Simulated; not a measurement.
# Ni4Fe2, r2SCAN: a self-consistent calculation at fixed positions

Program: an electronic-structure code (development build), plane waves with its own PAW datasets. The cell is a known structure type with other elements put in, at an estimated volume. It was generated, and needn't be a real material.

## Input

Lengths are in Å, energies in eV and positions fractional. Keys for the starting density, mixing and convergence are left out.

```yaml
crystal:
  lattice:
    - [0.0, 3.171391, 3.171391]
    - [3.171391, 0.0, 3.171391]
    - [3.171391, 3.171391, 0.0]
  atoms:
    - { symbol: Ni, position: [0.625, 0.625, 0.625] }
    - { symbol: Ni, position: [0.125, 0.625, 0.625] }
    - { symbol: Ni, position: [0.625, 0.625, 0.125] }
    - { symbol: Ni, position: [0.625, 0.125, 0.625] }
    - { symbol: Fe, position: [0.0, 0.0, 0.0] }
    - { symbol: Fe, position: [0.25, 0.25, 0.25] }
kpoints:
  mp_grid: { grid: [5, 5, 5], shift: [0.0, 0.0, 0.0] }
magnetization:
  spin_polarized: false
scf:
  occupations: { method: fermi_dirac }
  lower_state_search: "off"
hamiltonian:
  pseudopotentials: { kind: paw }
  xc: r2scan
basis:
  ecutwfc: 500
```

## Result

- Free energy: -32348.9783 eV per cell, -5391.4964 eV per atom (its zero depends on the PAW datasets)
- Energy extrapolated to zero smearing: -32348.7202 eV per cell
- Valence electrons: 104
- k-points at the start of the run: 10
- Spin: not polarised

Electrons near each atom are the smooth valence density's integral over a sphere (radii in Å: Ni 1.38, Fe 1.40). The spheres may overlap, only waves up to 11 Å⁻¹ are summed, and the values aren't ionic charges.

| Atom | Electrons |
|---|---|
| Ni 1 | 18.42 |
| Ni 2 | 18.42 |
| Ni 3 | 18.42 |
| Ni 4 | 18.42 |
| Fe 5 | 15.78 |
| Fe 6 | 15.78 |

Long-wave Fourier components of the smooth valence density, as its integral over the cell times exp(-iG·r), in electrons:

| h k l | d, Å | Re | Im |
|---|---|---|---|
| 0 0 1 | 3.662 | -8.29 | 8.29 |
| 0 1 0 | 3.662 | -8.29 | 8.29 |
| 1 0 0 | 3.662 | -8.29 | 8.29 |
| 1 1 1 | 3.662 | -8.29 | -8.29 |
| 0 1 -1 | 2.243 | 18.6 | 0.00 |
| 1 0 -1 | 2.243 | 18.6 | 0.00 |
| 1 1 2 | 2.243 | 18.6 | 0.00 |
| 1 2 1 | 2.243 | 18.6 | 0.00 |
| 1 -1 0 | 2.243 | 18.6 | 0.00 |
| 2 1 1 | 2.243 | 18.6 | 0.00 |
| 0 1 2 | 1.912 | 22.2 | 22.2 |
| 0 2 1 | 1.912 | 22.2 | 22.2 |
| 1 0 2 | 1.912 | 22.2 | 22.2 |
| 1 1 -1 | 1.912 | 22.2 | -22.2 |

This state isn't known to be the ground state.
